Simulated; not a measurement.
# Se4Rb4Mg2, a composed functional: a self-consistent calculation at fixed positions

Program: an electronic-structure code (development build), plane waves with its own PAW datasets. The cell is a known structure type with other elements put in, then strained and with its atoms displaced. It was generated, and needn't be a real material.

## Input

Lengths are in Å, energies in eV and positions fractional. Keys for the starting density, mixing and convergence are left out.

```yaml
crystal:
  lattice:
    - [0.004021, 0.042978, 6.391323]
    - [7.279569, -0.024617, 0.004547]
    - [3.615055, 6.730929, -3.148532]
  atoms:
    - { symbol: Se, position: [0.905373, 0.323102, 0.775546] }
    - { symbol: Se, position: [0.075284, 0.673995, 0.227075] }
    - { symbol: Se, position: [0.622556, 0.051049, 0.220864] }
    - { symbol: Se, position: [0.388191, 0.923303, 0.798738] }
    - { symbol: Rb, position: [0.186795, 0.157126, 0.304028] }
    - { symbol: Rb, position: [0.868455, 0.814544, 0.705723] }
    - { symbol: Rb, position: [0.352628, 0.509928, 0.696875] }
    - { symbol: Rb, position: [0.651098, 0.47911, 0.293035] }
    - { symbol: Mg, position: [0.237631, 0.998714, 0.985981] }
    - { symbol: Mg, position: [0.734551, 0.985227, 0.99741] }
kpoints:
  mp_grid: { grid: [3, 3, 3], shift: [0.5, 0.5, 0.0] }
magnetization:
  spin_polarized: false
scf:
  occupations: { method: fermi_dirac, width: 0.1256 }
  lower_state_search: "off"
hamiltonian:
  pseudopotentials: { kind: paw }
  xc: { exchange: r2scan, correlation: pbe }
basis:
  ecutwfc: 500
```

## Result

- Free energy: -38888.1801 eV per cell, -3888.8180 eV per atom (its zero depends on the PAW datasets)
- Energy extrapolated to zero smearing: -38888.1801 eV per cell
- Valence electrons: 120
- k-points at the start of the run: 14
- Spin: not polarised

Electrons near each atom are the smooth valence density's integral over a sphere (radii in Å: Se 1.40, Rb 1.40, Mg 1.40). The spheres may overlap, only waves up to 11 Å⁻¹ are summed, and the values aren't ionic charges.

| Atom | Electrons |
|---|---|
| Se 1 | 15.11 |
| Se 2 | 15.11 |
| Se 3 | 15.19 |
| Se 4 | 15.28 |
| Rb 5 | 7.49 |
| Rb 6 | 7.49 |
| Rb 7 | 7.48 |
| Rb 8 | 7.49 |
| Mg 9 | 9.08 |
| Mg 10 | 9.14 |

Long-wave Fourier components of the smooth valence density, as its integral over the cell times exp(-iG·r), in electrons:

| h k l | d, Å | Re | Im |
|---|---|---|---|
| 0 0 1 | 6.764 | 20.9 | 0.39 |
| 0 1 0 | 6.428 | 24.0 | 3.07 |
| 0 1 1 | 6.392 | 26.0 | 1.10 |
| 1 0 0 | 5.809 | 2.47 | 1.05 |
| 1 0 -1 | 5.749 | -6.05 | -0.35 |
| 1 1 0 | 4.806 | -8.35 | 0.17 |
| 1 -1 -1 | 4.800 | -0.22 | 1.89 |
| 1 -1 0 | 3.941 | -28.9 | -1.46 |
| 1 1 1 | 3.928 | 27.6 | 1.56 |
| 1 1 -1 | 3.907 | -34.9 | -5.39 |
| 1 -1 -2 | 3.888 | 23.1 | 4.63 |
| 0 1 -1 | 3.845 | 18.0 | 2.62 |
| 0 1 2 | 3.822 | 18.3 | 4.30 |
| 1 0 1 | 3.708 | 2.87 | 0.72 |

This state isn't known to be the ground state.
